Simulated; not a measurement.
# Cu2Ge4Ce2, PBE +U: a self-consistent calculation at fixed positions

Program: an electronic-structure code (development build), plane waves with its own PAW datasets. The cell is a crystal's, with a point defect. It was generated, and needn't be a real material.

## Input

Lengths are in Å, energies in eV and positions fractional. Keys for the starting density, mixing and convergence are left out.

```yaml
crystal:
  lattice:
    - [4.30023, -0.00015, -0.054783]
    - [2.150412, -8.72698, -0.033463]
    - [0.054283, -0.003044, -4.446826]
  atoms:
    - { symbol: Cu, position: [0.496078, 0.073779, 0.723976] }
    - { symbol: Ge, position: [0.530579, 0.929613, 0.222457] }
    - { symbol: Ce, position: [0.086569, 0.76689, 0.77642] }
    - { symbol: Ce, position: [0.905656, 0.222526, 0.230484] }
    - { symbol: Ge, position: [0.746195, 0.523987, 0.735569] }
    - { symbol: Ge, position: [0.262236, 0.511426, 0.224152] }
    - { symbol: Ge, position: [0.329532, 0.373275, 0.732304] }
    - { symbol: Cu, position: [0.699659, 0.62353, 0.273949] }
kpoints:
  mp_grid: { grid: [4, 2, 4], shift: [0.5, 0.0, 0.5] }
magnetization:
  spin_polarized: false
scf:
  occupations: { method: fermi_dirac, width: 0.0999 }
hamiltonian:
  pseudopotentials: { kind: paw }
  xc: pbe
  hubbard:
    projectors: atomic
    sites:
      - { species: Ce, l: f, u_eff: 4.86 }
      - { species: Cu, l: d, u_eff: 5.31 }
basis:
  ecutwfc: 420
```

## Result

- Free energy: -43579.2131 eV per cell, -5447.4016 eV per atom (its zero depends on the PAW datasets)
- Energy extrapolated to zero smearing: -43579.0453 eV per cell
- Valence electrons: 118
- k-points at the start of the run: 16
- Spin: not polarised

Electrons near each atom are the smooth valence density's integral over a sphere (radii in Å: Cu 1.40, Ge 1.40, Ce 1.40). The spheres may overlap, only waves up to 11 Å⁻¹ are summed, and the values aren't ionic charges.

| Atom | Electrons |
|---|---|
| Cu 1 | 18.46 |
| Ge 2 | 12.89 |
| Ce 3 | 9.29 |
| Ce 4 | 9.22 |
| Ge 5 | 13.30 |
| Ge 6 | 13.23 |
| Ge 7 | 13.18 |
| Cu 8 | 18.99 |

Eigenvalues of the Hubbard occupation matrices (for one spin):

- Cu 1 3d: 0.99 0.99 0.99 0.99 0.99
- Ce 3 4f: 0.01 0.01 0.01 0.01 0.01 0.01 0.48
- Ce 4 4f: 0.00 0.01 0.01 0.01 0.01 0.01 0.53
- Cu 8 3d: 0.98 0.99 0.99 0.99 0.99

Long-wave Fourier components of the smooth valence density, as the integral over the cell of the density times exp(-iG·r), in electrons:

| h k l | d, Å | Re | Im |
|---|---|---|---|
| 0 1 0 | 8.727 | -17.3 | 3.92 |
| 0 0 1 | 4.446 | -1.52 | 0.08 |
| 0 2 0 | 4.363 | 25.8 | -15.5 |
| 1 1 0 | 4.175 | -27.2 | 0.81 |
| 1 0 0 | 4.174 | -27.4 | 7.78 |
| 0 1 1 | 3.964 | 18.5 | 9.11 |
| 0 1 -1 | 3.959 | -15.7 | -6.17 |
| 1 2 0 | 3.458 | -0.59 | 4.94 |
| 1 -1 0 | 3.458 | -1.10 | -5.20 |
| 0 2 1 | 3.116 | -7.26 | 6.13 |
| 0 2 -1 | 3.112 | 5.24 | 2.68 |
| 1 1 1 | 3.081 | -15.8 | -1.15 |
| 1 0 1 | 3.080 | 13.2 | -7.96 |
| 1 0 -1 | 3.007 | -7.00 | 1.31 |

This state isn't known to be the ground state. Spin polarisation was switched off, and a magnetic state may lie much lower.
